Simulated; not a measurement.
# LiBC4N4, a composed functional: a self-consistent calculation at fixed positions

Program: an electronic-structure code (development build), plane waves with its own PAW datasets. The cell matches entry 4308584 of the Crystallography Open Database, at 1.033 times its volume per atom.

## Input

Lengths are in Å, energies in eV and positions fractional. Keys for the starting density, mixing and convergence are left out.

```yaml
crystal:
  lattice:
    - [5.541723, 0.0, 0.0]
    - [0.0, 5.541723, 0.0]
    - [0.0, 0.0, 5.541723]
  atoms:
    - { symbol: Li, position: [0.5, 0.5, 0.5] }
    - { symbol: B, position: [0.0, 0.0, 0.0] }
    - { symbol: C, position: [0.83314, 0.16686, 0.16686] }
    - { symbol: C, position: [0.16686, 0.16686, 0.83314] }
    - { symbol: C, position: [0.16686, 0.83314, 0.16686] }
    - { symbol: C, position: [0.83314, 0.83314, 0.83314] }
    - { symbol: "N", position: [0.7129, 0.2871, 0.2871] }
    - { symbol: "N", position: [0.2871, 0.2871, 0.7129] }
    - { symbol: "N", position: [0.2871, 0.7129, 0.2871] }
    - { symbol: "N", position: [0.7129, 0.7129, 0.7129] }
kpoints:
  mp_grid: { grid: [3, 3, 3], shift: [0.5, 0.5, 0.5] }
magnetization:
  spin_polarized: false
scf:
  occupations: { method: cold, width: 0.0623 }
  lower_state_search: "off"
hamiltonian:
  pseudopotentials: { kind: paw }
  xc: { exchange: { rpbe: 0.46, slater: 0.54 }, correlation: lyp }
basis:
  ecutwfc: 420
```

## Result

- Free energy: -2835.6975 eV per cell, -283.5697 eV per atom (its zero depends on the PAW datasets)
- Energy extrapolated to zero smearing: -2835.6975 eV per cell
- Valence electrons: 42
- k-points at the start of the run: 4
- Spin: not polarised

Electrons near each atom are the smooth valence density's integral over a sphere (radii in Å: Li 1.40, B 1.15, C 1.06, N 1.02). The spheres may overlap, only waves up to 11 Å⁻¹ are summed, and the values aren't ionic charges.

| Atom | Electrons |
|---|---|
| Li 1 | 3.25 |
| B 2 | 3.84 |
| C 3 | 4.74 |
| C 4 | 4.74 |
| C 5 | 4.74 |
| C 6 | 4.74 |
| N 7 | 5.27 |
| N 8 | 5.27 |
| N 9 | 5.27 |
| N 10 | 5.27 |

Long-wave Fourier components of the smooth valence density, as its integral over the cell times exp(-iG·r), in electrons:

| h k l | d, Å | Re | Im |
|---|---|---|---|
| 0 0 1 | 5.542 | 2.24 | 0.00 |
| 0 1 0 | 5.542 | 2.24 | 0.00 |
| 1 0 0 | 5.542 | 2.24 | 0.00 |
| 0 1 1 | 3.919 | 7.59 | 0.00 |
| 0 1 -1 | 3.919 | 7.59 | 0.00 |
| 1 0 1 | 3.919 | 7.59 | 0.00 |
| 1 0 -1 | 3.919 | 7.59 | 0.00 |
| 1 1 0 | 3.919 | 7.59 | 0.00 |
| 1 -1 0 | 3.919 | 7.59 | 0.00 |
| 1 1 1 | 3.200 | 0.60 | -19.2 |
| 1 1 -1 | 3.200 | 0.60 | 19.2 |
| 1 -1 1 | 3.200 | 0.60 | 19.2 |
| 1 -1 -1 | 3.200 | 0.60 | -19.2 |
| 0 0 2 | 2.771 | -12.2 | 0.00 |

This state isn't known to be the ground state.
